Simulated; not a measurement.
# Ag2Te4Ga2, a composed functional: a self-consistent calculation at fixed positions

Program: an electronic-structure code (development build), plane waves with its own PAW datasets. The cell is disordered. It was generated, and needn't be a real material.

## Input

Lengths are in Å, energies in eV and positions fractional. Keys for the starting density, mixing and convergence are left out.

```yaml
crystal:
  lattice:
    - [6.177023, -0.361497, -0.442855]
    - [-0.982834, 5.900851, 1.270608]
    - [-1.59304, -0.36967, 7.279885]
  atoms:
    - { symbol: Ag, position: [0.929056, 0.457313, 0.959688] }
    - { symbol: Ag, position: [0.554998, 0.152212, 0.207117] }
    - { symbol: Te, position: [0.310179, 0.699067, 0.713273] }
    - { symbol: Te, position: [0.756874, 0.760595, 0.543771] }
    - { symbol: Te, position: [0.082247, 0.010576, 0.892756] }
    - { symbol: Te, position: [0.519417, 0.231467, 0.622071] }
    - { symbol: Ga, position: [0.628991, 0.690507, 0.120347] }
    - { symbol: Ga, position: [0.054507, 0.383546, 0.407753] }
kpoints:
  mp_grid: { grid: [3, 3, 3], shift: [0.0, 0.0, 0.0] }
magnetization:
  spin_polarized: false
scf:
  occupations: { method: fermi_dirac }
  lower_state_search: "off"
hamiltonian:
  pseudopotentials: { kind: paw }
  xc: { exchange: r2scan, correlation: pbe }
basis:
  ecutwfc: 500
```

## Result

- Free energy: -50760.0074 eV per cell, -6345.0009 eV per atom (its zero depends on the PAW datasets)
- Energy extrapolated to zero smearing: -50759.9521 eV per cell
- Valence electrons: 128
- k-points at the start of the run: 14
- Spin: not polarised

Electrons near each atom are the smooth valence density's integral over a sphere (radii in Å: Ag 1.40, Te 1.40, Ga 1.40). The spheres may overlap, only waves up to 11 Å⁻¹ are summed, and the values aren't ionic charges.

| Atom | Electrons |
|---|---|
| Ag 1 | 17.81 |
| Ag 2 | 17.81 |
| Te 3 | 13.92 |
| Te 4 | 13.94 |
| Te 5 | 13.93 |
| Te 6 | 13.91 |
| Ga 7 | 11.51 |
| Ga 8 | 11.48 |

Long-wave Fourier components of the smooth valence density, as the integral over the cell of the density times exp(-iG·r), in electrons:

| h k l | d, Å | Re | Im |
|---|---|---|---|
| 0 0 1 | 7.100 | 4.20 | 9.46 |
| 0 1 0 | 5.897 | -7.43 | -3.23 |
| 1 0 0 | 5.849 | -3.86 | 13.3 |
| 1 0 -1 | 5.186 | -3.68 | -10.3 |
| 0 1 1 | 4.867 | -14.0 | -0.88 |
| 1 -1 0 | 4.611 | -12.4 | -7.59 |
| 1 -1 -1 | 4.536 | -9.48 | -11.3 |
| 0 1 -1 | 4.265 | 13.9 | -0.07 |
| 1 0 1 | 4.051 | 29.3 | 12.5 |
| 1 1 0 | 3.808 | -19.0 | -2.83 |
| 0 0 2 | 3.550 | 7.08 | -11.7 |
| 1 1 -1 | 3.465 | 4.21 | -43.0 |
| 1 0 -2 | 3.434 | 13.8 | -31.5 |
| 1 -1 1 | 3.428 | -1.58 | -3.78 |

This state isn't known to be the ground state.
